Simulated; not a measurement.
# Cl, LC-ωPBE: a self-consistent calculation at fixed positions

Program: an electronic-structure code (development build), plane waves with its own PAW datasets. The system is an isolated atom, molecule or cluster in a periodic box.

## Input

Lengths are in Å, energies in eV and positions fractional. Keys for the starting density, mixing and convergence are left out.

```yaml
crystal:
  lattice:
    - [7.51581, 0.0, 0.0]
    - [0.0, 7.51581, 0.0]
    - [0.0, 0.0, 7.51581]
  atoms:
    - { symbol: Cl, position: [0.5, 0.5, 0.5], spin: 1.0 }
kpoints:
  mp_grid: { grid: [1, 1, 1], shift: [0, 0, 0] }
magnetization:
  spin_polarized: true
scf:
  occupations: { method: fermi_dirac, width: 0.0111 }
hamiltonian:
  pseudopotentials: { kind: paw }
  xc: lc_wpbe
basis:
  ecutwfc: 420
```

## Result

- Free energy: -1079.8549 eV per cell, -1079.8549 eV per atom (its zero depends on the PAW datasets)
- Valence electrons: 7
- Spin: collinear
- Total spin moment of the cell: about 1.0 μB

Electrons near each atom are the smooth valence density's integral over a sphere (radii in Å: Cl 1.28). The spheres may overlap, only waves up to 11 Å⁻¹ are summed, and the values aren't ionic charges. The spin moments are the program's own, from other spheres that don't overlap.

| Atom | Electrons | Spin moment, μB |
|---|---|---|
| Cl 1 | 5.84 | 1.00 |

Long-wave Fourier components of the smooth valence density, as its integral over the cell times exp(-iG·r), in electrons:

| h k l | d, Å | Re | Im |
|---|---|---|---|
| 0 0 1 | 7.516 | -6.23 | 0.00 |
| 0 1 0 | 7.516 | -6.21 | 0.00 |
| 1 0 0 | 7.516 | -6.22 | 0.00 |
| 0 1 1 | 5.314 | 5.46 | 0.00 |
| 0 1 -1 | 5.314 | 5.61 | 0.00 |
| 1 0 1 | 5.314 | 5.63 | 0.00 |
| 1 0 -1 | 5.314 | 5.45 | 0.00 |
| 1 1 0 | 5.314 | 5.45 | 0.00 |
| 1 -1 0 | 5.314 | 5.60 | 0.00 |
| 1 1 1 | 4.339 | -4.88 | 0.00 |
| 1 1 -1 | 4.339 | -4.86 | 0.00 |
| 1 -1 1 | 4.339 | -5.14 | 0.00 |
| 1 -1 -1 | 4.339 | -4.85 | 0.00 |
| 0 0 2 | 3.758 | 4.42 | 0.00 |

This state isn't known to be the ground state.
